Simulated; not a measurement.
# BaCo2As2O8Sn, a composed functional: a self-consistent calculation at fixed positions

Program: an electronic-structure code (development build), plane waves with its own PAW datasets. The cell is a crystal's, with a point defect. It was generated, and needn't be a real material.

## Input

Lengths are in Å, energies in eV and positions fractional. Keys for the starting density, mixing and convergence are left out.

```yaml
crystal:
  lattice:
    - [5.366481, 0.220804, 0.132799]
    - [-2.492019, 4.445547, 0.030898]
    - [0.0802, -2.861595, 8.074752]
  atoms:
    - { symbol: Ba, position: [0.987364, 0.99267, 0.005663] }
    - { symbol: Co, position: [0.162744, 0.348944, 0.509725] }
    - { symbol: Co, position: [0.836877, 0.689504, 0.470117] }
    - { symbol: As, position: [0.447196, 0.871115, 0.26887] }
    - { symbol: As, position: [0.579197, 0.157775, 0.737569] }
    - { symbol: O, position: [0.352016, 0.724453, 0.058883] }
    - { symbol: O, position: [0.603297, 0.254213, 0.916039] }
    - { symbol: O, position: [0.112163, 0.573989, 0.341403] }
    - { symbol: O, position: [0.804014, 0.921137, 0.332974] }
    - { symbol: O, position: [0.422906, 0.213053, 0.344976] }
    - { symbol: O, position: [0.885404, 0.447119, 0.667768] }
    - { symbol: O, position: [0.237663, 0.06658, 0.645735] }
    - { symbol: O, position: [0.53855, 0.791027, 0.650713] }
    - { symbol: Sn, position: [0.083987, 0.401071, 0.781972] }
kpoints:
  mp_grid: { grid: [4, 4, 3], shift: [0.0, 0.5, 0.0] }
magnetization:
  spin_polarized: false
scf:
  occupations: { method: cold, width: 0.0136 }
  lower_state_search: "off"
hamiltonian:
  pseudopotentials: { kind: paw }
  xc: { exchange: { pbe: 0.71, rpw86: 0.29 }, correlation: lda }
basis:
  ecutwfc: 420
```

## Result

- Free energy: -36856.4816 eV per cell, -2632.6058 eV per atom (its zero depends on the PAW datasets)
- Energy extrapolated to zero smearing: -36856.4816 eV per cell
- Valence electrons: 136
- k-points at the start of the run: 24
- Spin: not polarised

Electrons near each atom are the smooth valence density's integral over a sphere (radii in Å: Ba 1.40, Co 1.39, As 1.40, O 0.95, Sn 1.40). The spheres may overlap, only waves up to 11 Å⁻¹ are summed, and the values aren't ionic charges.

| Atom | Electrons |
|---|---|
| Ba 1 | 7.34 |
| Co 2 | 16.55 |
| Co 3 | 16.36 |
| As 4 | 15.39 |
| As 5 | 17.33 |
| O 6 | 5.74 |
| O 7 | 6.15 |
| O 8 | 5.60 |
| O 9 | 5.65 |
| O 10 | 5.71 |
| O 11 | 6.12 |
| O 12 | 5.73 |
| O 13 | 5.75 |
| Sn 14 | 13.81 |

Long-wave Fourier components of the smooth valence density, as its integral over the cell times exp(-iG·r), in electrons:

| h k l | d, Å | Re | Im |
|---|---|---|---|
| 0 0 1 | 8.127 | -32.6 | 10.5 |
| 1 0 0 | 4.750 | 1.30 | -5.73 |
| 0 1 -1 | 4.433 | -17.8 | 7.04 |
| 1 -1 0 | 4.365 | -14.3 | 9.23 |
| 1 0 -1 | 4.358 | -6.77 | -6.08 |
| 0 1 0 | 4.312 | -0.71 | -4.64 |
| 1 -1 1 | 4.210 | -9.31 | -7.20 |
| 0 0 2 | 4.064 | -5.17 | 8.67 |
| 1 0 1 | 3.884 | -16.4 | 5.53 |
| 0 1 -2 | 3.574 | -17.2 | 11.6 |
| 1 -1 -1 | 3.562 | -15.6 | 8.31 |
| 0 1 1 | 3.392 | 39.3 | -11.1 |
| 1 -1 2 | 3.321 | 40.7 | -2.82 |
| 1 0 -2 | 3.311 | 30.6 | -4.24 |

This state isn't known to be the ground state.
